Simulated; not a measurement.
# Pd8Zn8, a composed functional: a self-consistent calculation at fixed positions

Program: an electronic-structure code (development build), plane waves with its own PAW datasets. The cell is a slab in vacuum. It was generated, and needn't be a real material.

## Input

Lengths are in Å, energies in eV and positions fractional. Keys for the starting density, mixing and convergence are left out.

```yaml
crystal:
  lattice:
    - [3.007064, 0.0, 0.0]
    - [0.049508, -2.9741, 0.0]
    - [0.0, 0.0, 40.65599882]
  atoms:
    - { symbol: Pd, position: [0.998927, 0.012889, 0.20907124] }
    - { symbol: Pd, position: [0.959192, 0.027478, 0.28685073] }
    - { symbol: Pd, position: [0.937555, 0.050304, 0.36613922] }
    - { symbol: Pd, position: [0.909296, 0.052389, 0.44278306] }
    - { symbol: Pd, position: [0.884911, 0.072739, 0.51766928] }
    - { symbol: Pd, position: [0.87939, 0.078346, 0.59637912] }
    - { symbol: Pd, position: [0.832942, 0.118181, 0.67528733] }
    - { symbol: Pd, position: [0.816951, 0.118655, 0.75242233] }
    - { symbol: Zn, position: [0.466409, 0.495966, 0.24792937] }
    - { symbol: Zn, position: [0.471612, 0.52471, 0.32607961] }
    - { symbol: Zn, position: [0.439105, 0.583987, 0.40320422] }
    - { symbol: Zn, position: [0.420114, 0.576543, 0.48030024] }
    - { symbol: Zn, position: [0.37146, 0.577391, 0.55834306] }
    - { symbol: Zn, position: [0.343125, 0.599567, 0.63577692] }
    - { symbol: Zn, position: [0.313132, 0.617555, 0.71274127] }
    - { symbol: Zn, position: [0.307, 0.614302, 0.79092876] }
kpoints:
  mp_grid: { grid: [6, 6, 1], shift: [0.0, 0.5, 0.0] }
magnetization:
  spin_polarized: false
scf:
  occupations: { method: fermi_dirac }
  lower_state_search: "off"
hamiltonian:
  pseudopotentials: { kind: paw }
  xc: { exchange: { rpbe: 0.2, rpw86: 0.8 }, correlation: lyp }
efield:
  axis: 3
  dipole_correction: true
basis:
  ecutwfc: 420
```

## Result

- Free energy: -82815.6299 eV per cell, -5175.9769 eV per atom (its zero depends on the PAW datasets)
- Energy extrapolated to zero smearing: -82815.5409 eV per cell
- Valence electrons: 240
- k-points at the start of the run: 18
- Spin: not polarised

Electrons near each atom are the smooth valence density's integral over a sphere (radii in Å: Pd 1.40, Zn 1.40). The spheres may overlap, only waves up to 11 Å⁻¹ are summed, and the values aren't ionic charges.

| Atom | Electrons |
|---|---|
| Pd 1 | 17.19 |
| Pd 2 | 17.46 |
| Pd 3 | 17.48 |
| Pd 4 | 17.49 |
| Pd 5 | 17.46 |
| Pd 6 | 17.47 |
| Pd 7 | 17.49 |
| Pd 8 | 17.45 |
| Zn 9 | 11.48 |
| Zn 10 | 11.46 |
| Zn 11 | 11.55 |
| Zn 12 | 11.60 |
| Zn 13 | 11.48 |
| Zn 14 | 11.48 |
| Zn 15 | 11.52 |
| Zn 16 | 11.19 |

Long-wave Fourier components of the smooth valence density, as its integral over the cell times exp(-iG·r), in electrons:

| h k l | d, Å | Re | Im |
|---|---|---|---|
| 0 0 1 | 40.656 | -115 | -2.75 |
| 0 0 2 | 20.328 | -41.5 | -1.60 |
| 0 0 3 | 13.552 | 16.3 | 0.06 |
| 0 0 4 | 10.164 | 31.3 | 4.66 |
| 0 0 5 | 8.131 | 7.68 | 0.20 |
| 0 0 6 | 6.776 | -15.6 | -2.67 |
| 0 0 7 | 5.808 | -15.8 | -3.30 |
| 0 0 8 | 5.082 | 2.38 | 1.35 |
| 0 0 9 | 4.517 | 11.7 | 2.25 |
| 0 0 10 | 4.066 | 10.4 | 7.14 |
| 0 0 11 | 3.696 | -8.17 | -6.79 |
| 0 0 12 | 3.388 | -11.2 | -16.2 |
| 0 0 13 | 3.127 | -0.44 | 26.9 |
| 1 0 0 | 3.007 | 23.0 | 11.1 |

This state isn't known to be the ground state.
